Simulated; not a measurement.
# Rh2GdSb2, PBE: a self-consistent calculation at fixed positions

Program: an electronic-structure code (development build), plane waves with its own PAW datasets. The cell is a known structure type with other elements put in, then strained and with its atoms displaced. It was generated, and needn't be a real material.

## Input

Lengths are in Å, energies in eV and positions fractional. Keys for the starting density, mixing and convergence are left out.

```yaml
crystal:
  lattice:
    - [0.083674, 4.372707, -0.133012]
    - [4.415075, 0.083674, 0.010395]
    - [2.234439, 2.419299, -6.347583]
  atoms:
    - { symbol: Rh, position: [0.764686, 0.248553, 0.493766] }
    - { symbol: Rh, position: [0.256991, 0.766728, 0.489751] }
    - { symbol: Gd, position: [0.010178, 0.990735, 0.993559] }
    - { symbol: Sb, position: [0.320061, 0.312908, 0.358614] }
    - { symbol: Sb, position: [0.674861, 0.682535, 0.63681] }
kpoints:
  mp_grid: { grid: [5, 4, 3], shift: [0.0, 0.0, 0.0] }
magnetization:
  spin_polarized: false
scf:
  occupations: { method: fermi_dirac }
  lower_state_search: "off"
hamiltonian:
  pseudopotentials: { kind: paw }
  xc: pbe
basis:
  ecutwfc: 420
```

## Result

- Free energy: -35098.7932 eV per cell, -7019.7586 eV per atom (its zero depends on the PAW datasets)
- Energy extrapolated to zero smearing: -35098.2996 eV per cell
- Valence electrons: 82
- k-points at the start of the run: 31
- Spin: not polarised

Electrons near each atom are the smooth valence density's integral over a sphere (radii in Å: Rh 1.40, Gd 1.40, Sb 1.40). The spheres may overlap, only waves up to 11 Å⁻¹ are summed, and the values aren't ionic charges.

| Atom | Electrons |
|---|---|
| Rh 1 | 16.99 |
| Rh 2 | 16.97 |
| Gd 3 | 15.71 |
| Sb 4 | 13.84 |
| Sb 5 | 13.71 |

Long-wave Fourier components of the smooth valence density, as its integral over the cell times exp(-iG·r), in electrons:

| h k l | d, Å | Re | Im |
|---|---|---|---|
| 0 0 1 | 6.277 | -31.7 | -1.19 |
| 1 0 1 | 4.202 | 3.12 | -0.58 |
| 0 1 0 | 4.171 | 5.76 | 0.58 |
| 0 1 1 | 4.155 | 1.88 | 1.01 |
| 1 0 0 | 4.047 | 3.88 | -1.02 |
| 1 1 1 | 3.164 | 7.05 | 2.70 |
| 0 0 2 | 3.139 | 29.7 | 3.10 |
| 1 0 2 | 3.117 | 29.6 | 1.00 |
| 0 1 -1 | 3.046 | 26.3 | 0.35 |
| 1 -1 0 | 3.045 | 6.77 | -0.83 |
| 0 1 2 | 3.027 | 28.6 | 2.25 |
| 1 0 -1 | 2.933 | 26.9 | -1.02 |
| 1 1 2 | 2.872 | 20.2 | -0.15 |
| 1 -1 1 | 2.792 | 18.9 | -0.36 |

This state isn't known to be the ground state.
